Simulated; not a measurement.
# La2F6, r2SCAN: a self-consistent calculation at fixed positions

Program: an electronic-structure code (development build), plane waves with its own PAW datasets. The cell is strained, with displaced atoms. It was generated, and needn't be a real material.

## Input

Lengths are in Å, energies in eV and positions fractional. Keys for the starting density, mixing and convergence are left out.

```yaml
crystal:
  lattice:
    - [2.047948, 3.595021, 0.100413]
    - [-2.049364, 3.595839, 0.071221]
    - [0.051754, 0.175682, 7.457384]
  atoms:
    - { symbol: La, position: [0.335813, 0.327079, 0.250531] }
    - { symbol: La, position: [0.670062, 0.669155, 0.753349] }
    - { symbol: F, position: [0.997252, 0.005602, 0.252089] }
    - { symbol: F, position: [0.991934, 0.00346, 0.749156] }
    - { symbol: F, position: [0.345027, 0.319667, 0.567344] }
    - { symbol: F, position: [0.67448, 0.662931, 0.06009] }
    - { symbol: F, position: [0.326232, 0.347297, 0.927718] }
    - { symbol: F, position: [0.665595, 0.672736, 0.430543] }
kpoints:
  mp_grid: { grid: [5, 5, 3], shift: [0.0, 0.0, 0.0] }
magnetization:
  spin_polarized: false
scf:
  occupations: { method: tetrahedron }
  lower_state_search: "off"
hamiltonian:
  pseudopotentials: { kind: paw }
  xc: r2scan
basis:
  ecutwfc: 500
```

## Result

- Free energy: -17406.1189 eV per cell, -2175.7649 eV per atom (its zero depends on the PAW datasets)
- Valence electrons: 64
- k-points at the start of the run: 38
- Spin: not polarised

Electrons near each atom are the smooth valence density's integral over a sphere (radii in Å: La 1.40, F 0.96). The spheres may overlap, only waves up to 11 Å⁻¹ are summed, and the values aren't ionic charges.

| Atom | Electrons |
|---|---|
| La 1 | 8.06 |
| La 2 | 8.09 |
| F 3 | 6.79 |
| F 4 | 6.79 |
| F 5 | 6.75 |
| F 6 | 6.76 |
| F 7 | 6.76 |
| F 8 | 6.75 |

Long-wave Fourier components of the smooth valence density, as its integral over the cell times exp(-iG·r), in electrons:

| h k l | d, Å | Re | Im |
|---|---|---|---|
| 0 0 1 | 7.450 | 0.09 | 0.42 |
| 0 0 2 | 3.725 | -6.74 | 1.10 |
| 1 1 0 | 3.592 | -5.62 | 0.36 |
| 0 1 0 | 3.560 | -4.83 | -0.31 |
| 1 0 0 | 3.558 | -5.06 | 0.73 |
| 1 1 1 | 3.298 | -0.53 | -0.18 |
| 1 0 1 | 3.256 | 0.75 | -0.06 |
| 0 1 1 | 3.227 | -1.04 | 0.27 |
| 0 1 -1 | 3.199 | -1.50 | 0.87 |
| 1 1 -1 | 3.178 | 0.99 | -0.11 |
| 1 0 -1 | 3.167 | 0.27 | 0.25 |
| 1 1 2 | 2.649 | -13.7 | -0.49 |
| 1 0 2 | 2.620 | -13.8 | 0.06 |
| 0 1 2 | 2.588 | -14.6 | 0.07 |

This state isn't known to be the ground state.
